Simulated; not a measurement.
# Li4In4S8, PBE: a self-consistent calculation at fixed positions

Program: an electronic-structure code (development build), plane waves with its own PAW datasets. The cell is a slab in vacuum. It was generated, and needn't be a real material.

## Input

Lengths are in Å, energies in eV and positions fractional. Keys for the starting density, mixing and convergence are left out.

```yaml
crystal:
  lattice:
    - [6.502069, 0.0, 0.0]
    - [0.372123, 10.601435, 0.0]
    - [0.0, 0.0, 20.93412379]
  atoms:
    - { symbol: Li, position: [0.591053, 0.874372, 0.52397945] }
    - { symbol: Li, position: [0.557278, 0.245148, 0.60034245] }
    - { symbol: Li, position: [0.040146, 0.69804, 0.55077625] }
    - { symbol: Li, position: [0.035021, 0.29493, 0.47357922] }
    - { symbol: In, position: [0.064971, 0.019769, 0.5919318] }
    - { symbol: In, position: [0.02212, 0.960175, 0.40550898] }
    - { symbol: In, position: [0.591942, 0.534443, 0.45678353] }
    - { symbol: In, position: [0.572078, 0.146098, 0.40040811] }
    - { symbol: S, position: [0.233215, 0.24536, 0.57480513] }
    - { symbol: S, position: [0.22733, 0.882161, 0.52060011] }
    - { symbol: S, position: [0.682268, 0.308767, 0.47811406] }
    - { symbol: S, position: [0.746589, 0.627593, 0.54416181] }
    - { symbol: S, position: [0.692619, 0.026968, 0.61051125] }
    - { symbol: S, position: [0.686256, 0.93086, 0.42582827] }
    - { symbol: S, position: [0.172082, 0.508166, 0.45967373] }
    - { symbol: S, position: [0.167643, 0.1875, 0.38948875] }
kpoints:
  mp_grid: { grid: [3, 2, 1], shift: [0.5, 0.5, 0.0] }
magnetization:
  spin_polarized: false
scf:
  occupations: { method: fermi_dirac }
hamiltonian:
  pseudopotentials: { kind: paw }
  xc: pbe
basis:
  ecutwfc: 420
```

## Result

- Free energy: -30432.1964 eV per cell, -1902.0123 eV per atom (its zero depends on the PAW datasets)
- Energy extrapolated to zero smearing: -30432.0669 eV per cell
- Valence electrons: 112
- k-points at the start of the run: 3
- Spin: not polarised

Electrons near each atom are the smooth valence density's integral over a sphere (radii in Å: Li 1.40, In 1.40, S 1.32). The spheres may overlap, only waves up to 11 Å⁻¹ are summed, and the values aren't ionic charges.

| Atom | Electrons |
|---|---|
| Li 1 | 2.88 |
| Li 2 | 2.77 |
| Li 3 | 2.91 |
| Li 4 | 3.04 |
| In 5 | 11.46 |
| In 6 | 11.44 |
| In 7 | 11.41 |
| In 8 | 11.37 |
| S 9 | 5.16 |
| S 10 | 5.35 |
| S 11 | 5.30 |
| S 12 | 5.32 |
| S 13 | 5.22 |
| S 14 | 5.43 |
| S 15 | 5.03 |
| S 16 | 5.15 |

Long-wave Fourier components of the smooth valence density, as its integral over the cell times exp(-iG·r), in electrons:

| h k l | d, Å | Re | Im |
|---|---|---|---|
| 0 0 1 | 20.934 | -97.9 | -8.26 |
| 0 1 0 | 10.601 | 25.4 | -13.1 |
| 0 0 2 | 10.467 | 61.8 | 13.5 |
| 0 1 1 | 9.458 | -21.8 | 9.72 |
| 0 1 -1 | 9.458 | -14.4 | 9.08 |
| 0 1 2 | 7.448 | 5.94 | -1.76 |
| 0 1 -2 | 7.448 | -5.58 | 1.03 |
| 0 0 3 | 6.978 | -19.2 | -14.3 |
| 1 0 0 | 6.498 | 2.62 | 6.04 |
| 1 0 1 | 6.206 | 0.89 | -1.24 |
| 1 0 -1 | 6.206 | -3.91 | -9.98 |
| 0 1 3 | 5.829 | 13.5 | -5.44 |
| 0 1 -3 | 5.829 | 25.1 | -12.8 |
| 1 1 0 | 5.629 | 12.6 | 2.31 |

This state isn't known to be the ground state.
